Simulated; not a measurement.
# I2O2Br2, PBE: a self-consistent calculation at fixed positions

Program: an electronic-structure code (development build), plane waves with its own PAW datasets. The cell is strained, with displaced atoms. It was generated, and needn't be a real material.

## Input

Lengths are in Å, energies in eV and positions fractional. Keys for the starting density, mixing and convergence are left out.

```yaml
crystal:
  lattice:
    - [4.078614, -0.033672, 0.054938]
    - [-0.030029, 3.664106, -0.082523]
    - [0.117353, -0.197656, 8.963052]
  atoms:
    - { symbol: I, position: [0.991192, 0.493276, 0.112862] }
    - { symbol: I, position: [0.498883, 0.007103, 0.887233] }
    - { symbol: O, position: [0.999445, 0.999147, 0.978478] }
    - { symbol: O, position: [0.496514, 0.493098, 0.023839] }
    - { symbol: Br, position: [0.999798, 0.008252, 0.333928] }
    - { symbol: Br, position: [0.506141, 0.500793, 0.662912] }
kpoints:
  mp_grid: { grid: [5, 5, 2], shift: [0.5, 0.0, 0.5] }
magnetization:
  spin_polarized: false
scf:
  occupations: { method: fermi_dirac }
  lower_state_search: "off"
hamiltonian:
  pseudopotentials: { kind: paw }
  xc: pbe
basis:
  ecutwfc: 420
```

## Result

- Free energy: -21717.2261 eV per cell, -3619.5377 eV per atom (its zero depends on the PAW datasets)
- Energy extrapolated to zero smearing: -21717.1798 eV per cell
- Valence electrons: 60
- k-points at the start of the run: 25
- Spin: not polarised

Electrons near each atom are the smooth valence density's integral over a sphere (radii in Å: I 1.40, O 0.95, Br 1.40). The spheres may overlap, only waves up to 11 Å⁻¹ are summed, and the values aren't ionic charges.

| Atom | Electrons |
|---|---|
| I 1 | 15.17 |
| I 2 | 15.16 |
| O 3 | 5.68 |
| O 4 | 5.68 |
| Br 5 | 6.08 |
| Br 6 | 6.07 |

Long-wave Fourier components of the smooth valence density, as its integral over the cell times exp(-iG·r), in electrons:

| h k l | d, Å | Re | Im |
|---|---|---|---|
| 0 0 1 | 8.954 | 28.8 | -0.15 |
| 0 0 2 | 4.477 | 9.43 | -0.24 |
| 1 0 0 | 4.077 | -0.03 | 0.67 |
| 1 0 1 | 3.748 | 0.39 | -20.3 |
| 1 0 -1 | 3.675 | -0.28 | 20.5 |
| 0 1 0 | 3.661 | 0.00 | -1.35 |
| 0 1 -1 | 3.442 | 0.27 | -10.5 |
| 0 1 1 | 3.337 | -0.10 | 8.76 |
| 1 0 2 | 3.054 | 0.60 | -12.5 |
| 0 0 3 | 2.985 | 3.18 | 0.01 |
| 1 0 -2 | 2.976 | -0.75 | 12.2 |
| 0 1 -2 | 2.898 | -0.14 | -26.4 |
| 0 1 2 | 2.775 | 0.05 | 25.0 |
| 1 -1 0 | 2.745 | -5.54 | -0.65 |

This state isn't known to be the ground state.
